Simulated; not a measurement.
# Ni2S2Tl, PBE: a self-consistent calculation at fixed positions

Program: an electronic-structure code (development build), plane waves with its own PAW datasets. The cell is strained, with displaced atoms. It was generated, and needn't be a real material.

## Input

Lengths are in Å, energies in eV and positions fractional. Keys for the starting density, mixing and convergence are left out.

```yaml
crystal:
  lattice:
    - [-0.014618, 3.887285, -0.024959]
    - [3.919873, -0.014618, 0.043825]
    - [1.878835, 1.97836, -6.490428]
  atoms:
    - { symbol: Ni, position: [0.768525, 0.261231, 0.502813] }
    - { symbol: Ni, position: [0.280308, 0.728048, 0.47309] }
    - { symbol: S, position: [0.29418, 0.425797, 0.290343] }
    - { symbol: S, position: [0.564762, 0.557412, 0.736459] }
    - { symbol: Tl, position: [0.976683, 0.98497, 0.965279] }
kpoints:
  mp_grid: { grid: [5, 5, 3], shift: [0.0, 0.5, 0.5] }
magnetization:
  spin_polarized: false
scf:
  occupations: { method: fermi_dirac }
  lower_state_search: "off"
hamiltonian:
  pseudopotentials: { kind: paw }
  xc: pbe
basis:
  ecutwfc: 420
```

## Result

- Free energy: -24928.0072 eV per cell, -4985.6014 eV per atom (its zero depends on the PAW datasets)
- Energy extrapolated to zero smearing: -24927.9049 eV per cell
- Valence electrons: 61
- k-points at the start of the run: 38
- Spin: not polarised

Electrons near each atom are the smooth valence density's integral over a sphere (radii in Å: Ni 1.38, S 1.32, Tl 1.40). The spheres may overlap, only waves up to 11 Å⁻¹ are summed, and the values aren't ionic charges.

| Atom | Electrons |
|---|---|
| Ni 1 | 17.69 |
| Ni 2 | 17.84 |
| S 3 | 5.63 |
| S 4 | 5.27 |
| Tl 5 | 11.16 |

Long-wave Fourier components of the smooth valence density, as its integral over the cell times exp(-iG·r), in electrons:

| h k l | d, Å | Re | Im |
|---|---|---|---|
| 0 0 1 | 6.498 | -24.2 | 0.01 |
| 0 1 0 | 3.776 | -1.24 | 0.37 |
| 1 0 1 | 3.737 | 2.03 | 1.57 |
| 0 1 1 | 3.729 | 12.2 | 3.24 |
| 1 0 0 | 3.711 | 3.05 | -0.54 |
| 0 0 2 | 3.249 | 28.6 | 8.31 |
| 0 1 -1 | 2.939 | 9.76 | -0.46 |
| 1 0 2 | 2.912 | 13.7 | 4.82 |
| 1 0 -1 | 2.875 | 13.4 | 0.79 |
| 0 1 2 | 2.874 | 2.82 | 1.35 |
| 1 -1 0 | 2.770 | -15.3 | 6.73 |
| 1 1 1 | 2.750 | -16.4 | 5.47 |
| 1 -1 1 | 2.571 | 31.3 | -0.99 |
| 1 1 0 | 2.538 | 31.0 | -1.08 |

This state isn't known to be the ground state.
